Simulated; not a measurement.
# Bi2Na2C2, r2SCAN: a self-consistent calculation at fixed positions

Program: an electronic-structure code (development build), plane waves with its own PAW datasets. The cell is a known structure type with other elements put in, at an estimated volume. It was generated, and needn't be a real material.

## Input

Lengths are in Å, energies in eV and positions fractional. Keys for the starting density, mixing and convergence are left out.

```yaml
crystal:
  lattice:
    - [1.753111, 3.036473, 0.0]
    - [-1.753111, 3.036473, 0.0]
    - [0.0, 0.0, 11.46623]
  atoms:
    - { symbol: Bi, position: [0.0, 0.0, 4.0e-05] }
    - { symbol: Bi, position: [0.0, 0.0, 0.50004] }
    - { symbol: Na, position: [0.3333, 0.3334, 0.2466] }
    - { symbol: Na, position: [0.6666, 0.6667, 0.7466] }
    - { symbol: C, position: [0.6667, 0.6666, 0.098] }
    - { symbol: C, position: [0.3334, 0.3333, 0.598] }
kpoints:
  mp_grid: { grid: [6, 6, 2], shift: [0.0, 0.0, 0.5] }
magnetization:
  spin_polarized: false
scf:
  occupations: { method: fermi_dirac }
  lower_state_search: "off"
hamiltonian:
  pseudopotentials: { kind: paw }
  xc: r2scan
basis:
  ecutwfc: 500
```

## Result

- Free energy: -28298.4971 eV per cell, -4716.4162 eV per atom (its zero depends on the PAW datasets)
- Energy extrapolated to zero smearing: -28298.4966 eV per cell
- Valence electrons: 56
- k-points at the start of the run: 21
- Spin: not polarised

Electrons near each atom are the smooth valence density's integral over a sphere (radii in Å: Bi 1.40, Na 1.40, C 1.06). The spheres may overlap, only waves up to 11 Å⁻¹ are summed, and the values aren't ionic charges.

| Atom | Electrons |
|---|---|
| Bi 1 | 13.00 |
| Bi 2 | 13.00 |
| Na 3 | 8.28 |
| Na 4 | 8.28 |
| C 5 | 3.60 |
| C 6 | 3.60 |

Long-wave Fourier components of the smooth valence density, as its integral over the cell times exp(-iG·r), in electrons:

| h k l | d, Å | Re | Im |
|---|---|---|---|
| 0 0 2 | 5.733 | 10.7 | -7.48 |
| 0 1 0 | 3.037 | 6.91 | 0.00 |
| 1 0 0 | 3.037 | 6.91 | 0.00 |
| 1 1 0 | 3.037 | 6.91 | 0.00 |
| 0 1 1 | 2.935 | -8.99 | 3.13 |
| 0 1 -1 | 2.935 | 8.99 | 3.12 |
| 1 0 1 | 2.935 | -8.99 | 3.12 |
| 1 0 -1 | 2.935 | 8.99 | 3.13 |
| 1 1 1 | 2.935 | 8.99 | -3.13 |
| 1 1 -1 | 2.935 | -8.99 | -3.13 |
| 0 0 4 | 2.867 | 24.3 | -1.28 |
| 0 1 2 | 2.683 | 19.6 | 2.42 |
| 0 1 -2 | 2.683 | 19.6 | -2.43 |
| 1 0 2 | 2.683 | 19.6 | 2.43 |

This state isn't known to be the ground state.
